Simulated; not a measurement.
# Cd2Dy2F12, PBE: a self-consistent calculation at fixed positions

Program: an electronic-structure code (development build), plane waves with its own PAW datasets. The cell is a known structure type with other elements put in, then strained and with its atoms displaced. It was generated, and needn't be a real material.

## Input

Lengths are in Å, energies in eV and positions fractional. Keys for the starting density, mixing and convergence are left out.

```yaml
crystal:
  lattice:
    - [5.175871, -0.082901, -0.008429]
    - [-0.082901, 5.067615, -0.087738]
    - [-0.012503, -0.130135, 7.55473]
  atoms:
    - { symbol: Cd, position: [0.007694, 0.01048, 0.49351] }
    - { symbol: Cd, position: [0.999718, 0.005057, 0.991976] }
    - { symbol: Dy, position: [0.491317, 0.48757, 0.75671] }
    - { symbol: Dy, position: [0.503401, 0.493231, 0.256092] }
    - { symbol: F, position: [0.203965, 0.271418, 0.317181] }
    - { symbol: F, position: [0.737707, 0.209864, 0.817724] }
    - { symbol: F, position: [0.798273, 0.726008, 0.309939] }
    - { symbol: F, position: [0.274451, 0.798988, 0.814864] }
    - { symbol: F, position: [0.789367, 0.741162, 0.68365] }
    - { symbol: F, position: [0.277446, 0.820209, 0.174807] }
    - { symbol: F, position: [0.185687, 0.255174, 0.688393] }
    - { symbol: F, position: [0.741983, 0.214547, 0.179481] }
    - { symbol: F, position: [0.335178, 0.674937, 0.504028] }
    - { symbol: F, position: [0.311348, 0.364368, 0.995382] }
    - { symbol: F, position: [0.650019, 0.317929, 0.498965] }
    - { symbol: F, position: [0.705853, 0.648801, 0.003674] }
kpoints:
  mp_grid: { grid: [4, 4, 3], shift: [0.5, 0.0, 0.5] }
magnetization:
  spin_polarized: false
scf:
  occupations: { method: gaussian, width: 0.0397 }
  lower_state_search: "off"
hamiltonian:
  pseudopotentials: { kind: paw }
  xc: pbe
basis:
  ecutwfc: 420
```

## Result

- Free energy: -47419.6683 eV per cell, -2963.7293 eV per atom (its zero depends on the PAW datasets)
- Energy extrapolated to zero smearing: -47419.6425 eV per cell
- Valence electrons: 164
- k-points at the start of the run: 24
- Spin: not polarised

Electrons near each atom are the smooth valence density's integral over a sphere (radii in Å: Cd 1.40, Dy 1.40, F 0.96). The spheres may overlap, only waves up to 11 Å⁻¹ are summed, and the values aren't ionic charges.

| Atom | Electrons |
|---|---|
| Cd 1 | 18.58 |
| Cd 2 | 18.53 |
| Dy 3 | 18.46 |
| Dy 4 | 18.53 |
| F 5 | 6.76 |
| F 6 | 6.73 |
| F 7 | 6.75 |
| F 8 | 6.72 |
| F 9 | 6.70 |
| F 10 | 6.68 |
| F 11 | 6.76 |
| F 12 | 6.74 |
| F 13 | 6.69 |
| F 14 | 6.73 |
| F 15 | 6.71 |
| F 16 | 6.70 |

Long-wave Fourier components of the smooth valence density, as its integral over the cell times exp(-iG·r), in electrons:

| h k l | d, Å | Re | Im |
|---|---|---|---|
| 0 0 1 | 7.551 | 0.99 | 0.57 |
| 1 0 0 | 5.174 | -5.23 | -0.99 |
| 0 1 0 | 5.063 | -7.21 | -3.90 |
| 1 0 -1 | 4.276 | -2.98 | 0.93 |
| 0 1 -1 | 4.274 | 1.36 | 0.14 |
| 1 0 1 | 4.260 | 0.15 | 1.61 |
| 0 1 1 | 4.140 | 2.01 | 1.64 |
| 0 0 2 | 3.776 | -6.48 | 4.17 |
| 1 -1 0 | 3.679 | 61.7 | -0.63 |
| 1 1 0 | 3.561 | 60.9 | -2.15 |
| 1 -1 1 | 3.337 | -3.26 | -0.11 |
| 1 -1 -1 | 3.279 | 1.24 | -0.35 |
| 1 1 -1 | 3.256 | 1.87 | -0.58 |
| 1 1 1 | 3.188 | -1.52 | 1.24 |

This state isn't known to be the ground state.
